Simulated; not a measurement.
# Tl2Au6Rb4, PBE: a self-consistent calculation at fixed positions

Program: an electronic-structure code (development build), plane waves with its own PAW datasets. The cell matches entry 4302645 of the Crystallography Open Database, at 1.020 times its volume per atom.

## Input

Lengths are in Å, energies in eV and positions fractional. Keys for the starting density, mixing and convergence are left out.

```yaml
crystal:
  lattice:
    - [5.698022, 0.0, 0.0]
    - [0.0, 6.787166, 0.0]
    - [0.0, 0.0, 9.105901]
  atoms:
    - { symbol: Tl, position: [0.25, 0.5, 0.57444] }
    - { symbol: Tl, position: [0.75, 0.5, 0.42556] }
    - { symbol: Au, position: [0.25, 0.20949, 0.78478] }
    - { symbol: Au, position: [0.25, 0.79051, 0.78478] }
    - { symbol: Au, position: [0.75, 0.79051, 0.21522] }
    - { symbol: Au, position: [0.75, 0.20949, 0.21522] }
    - { symbol: Au, position: [0.0, 0.0, 0.0] }
    - { symbol: Au, position: [0.5, 0.0, 0.0] }
    - { symbol: Rb, position: [0.25, 0.0, 0.3741] }
    - { symbol: Rb, position: [0.75, 0.0, 0.6259] }
    - { symbol: Rb, position: [0.25, 0.5, 0.1328] }
    - { symbol: Rb, position: [0.75, 0.5, 0.8672] }
kpoints:
  mp_grid: { grid: [3, 3, 2], shift: [0.0, 0.0, 0.0] }
magnetization:
  spin_polarized: false
scf:
  occupations: { method: fermi_dirac }
  lower_state_search: "off"
hamiltonian:
  pseudopotentials: { kind: paw }
  xc: pbe
basis:
  ecutwfc: 420
```

## Result

- Free energy: -114856.8407 eV per cell, -9571.4034 eV per atom (its zero depends on the PAW datasets)
- Energy extrapolated to zero smearing: -114856.7880 eV per cell
- Valence electrons: 176
- k-points at the start of the run: 8
- Spin: not polarised

Electrons near each atom are the smooth valence density's integral over a sphere (radii in Å: Tl 1.40, Au 1.40, Rb 1.40). The spheres may overlap, only waves up to 11 Å⁻¹ are summed, and the values aren't ionic charges.

| Atom | Electrons |
|---|---|
| Tl 1 | 11.35 |
| Tl 2 | 11.35 |
| Au 3 | 17.85 |
| Au 4 | 17.85 |
| Au 5 | 17.85 |
| Au 6 | 17.85 |
| Au 7 | 17.82 |
| Au 8 | 17.82 |
| Rb 9 | 7.47 |
| Rb 10 | 7.47 |
| Rb 11 | 7.46 |
| Rb 12 | 7.46 |

Long-wave Fourier components of the smooth valence density, as its integral over the cell times exp(-iG·r), in electrons:

| h k l | d, Å | Re | Im |
|---|---|---|---|
| 0 0 1 | 9.106 | 29.5 | 0.00 |
| 0 1 0 | 6.787 | 29.0 | 0.00 |
| 0 1 1 | 5.442 | 36.3 | 0.00 |
| 0 1 -1 | 5.442 | 36.3 | 0.00 |
| 1 0 1 | 4.830 | 51.8 | 0.00 |
| 1 0 -1 | 4.830 | -51.8 | 0.00 |
| 0 0 2 | 4.553 | -14.8 | 0.00 |
| 1 1 1 | 3.935 | 6.31 | 0.00 |
| 1 1 -1 | 3.935 | -6.31 | 0.00 |
| 1 -1 1 | 3.935 | 6.31 | 0.00 |
| 1 -1 -1 | 3.935 | -6.31 | 0.00 |
| 0 1 2 | 3.781 | 5.82 | 0.00 |
| 0 1 -2 | 3.781 | 5.82 | 0.00 |
| 1 0 2 | 3.557 | 9.45 | 0.00 |

This state isn't known to be the ground state.
